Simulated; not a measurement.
# Sn2Y2Au2, r2SCAN: a self-consistent calculation at fixed positions

Program: an electronic-structure code (development build), plane waves with its own PAW datasets. The cell is strained, with displaced atoms. It was generated, and needn't be a real material.

## Input

Lengths are in Å, energies in eV and positions fractional. Keys for the starting density, mixing and convergence are left out.

```yaml
crystal:
  lattice:
    - [2.256389, 3.919282, 0.004263]
    - [-2.26095, 3.921916, 0.000331]
    - [0.006254, 0.004219, 7.201918]
  atoms:
    - { symbol: Sn, position: [0.704207, 0.638349, 0.472514] }
    - { symbol: Sn, position: [0.363721, 0.324604, 0.968273] }
    - { symbol: "Y", position: [0.001264, 0.984023, 0.206158] }
    - { symbol: "Y", position: [0.024129, 0.965022, 0.711402] }
    - { symbol: Au, position: [0.643913, 0.614424, 0.101215] }
    - { symbol: Au, position: [0.324882, 0.357836, 0.548662] }
kpoints:
  mp_grid: { grid: [5, 5, 3], shift: [0.5, 0.5, 0.0] }
magnetization:
  spin_polarized: false
scf:
  occupations: { method: fermi_dirac }
  lower_state_search: "off"
hamiltonian:
  pseudopotentials: { kind: paw }
  xc: r2scan
basis:
  ecutwfc: 500
```

## Result

- Free energy: -46126.9513 eV per cell, -7687.8252 eV per atom (its zero depends on the PAW datasets)
- Energy extrapolated to zero smearing: -46126.9396 eV per cell
- Valence electrons: 88
- k-points at the start of the run: 38
- Spin: not polarised

Electrons near each atom are the smooth valence density's integral over a sphere (radii in Å: Sn 1.40, Y 1.40, Au 1.40). The spheres may overlap, only waves up to 11 Å⁻¹ are summed, and the values aren't ionic charges.

| Atom | Electrons |
|---|---|
| Sn 1 | 12.64 |
| Sn 2 | 12.59 |
| Y 3 | 9.12 |
| Y 4 | 9.00 |
| Au 5 | 18.30 |
| Au 6 | 18.21 |

Long-wave Fourier components of the smooth valence density, as the integral over the cell of the density times exp(-iG·r), in electrons:

| h k l | d, Å | Re | Im |
|---|---|---|---|
| 0 0 1 | 7.202 | -2.34 | -4.69 |
| 1 1 0 | 3.921 | -2.22 | 0.82 |
| 0 1 0 | 3.916 | -17.1 | -0.84 |
| 1 0 0 | 3.912 | -11.0 | -0.59 |
| 0 0 2 | 3.601 | 21.6 | -20.1 |
| 1 1 1 | 3.445 | -7.93 | -7.05 |
| 0 1 -1 | 3.442 | -8.43 | -1.89 |
| 1 1 -1 | 3.442 | 20.5 | -5.01 |
| 1 0 1 | 3.441 | 9.41 | 6.47 |
| 0 1 1 | 3.439 | 12.2 | 5.09 |
| 1 0 -1 | 3.435 | -17.3 | 1.95 |
| 1 1 2 | 2.654 | -22.4 | 0.56 |
| 1 0 2 | 2.652 | -17.9 | -1.23 |
| 0 1 -2 | 2.652 | -25.9 | -10.5 |

This state isn't known to be the ground state.
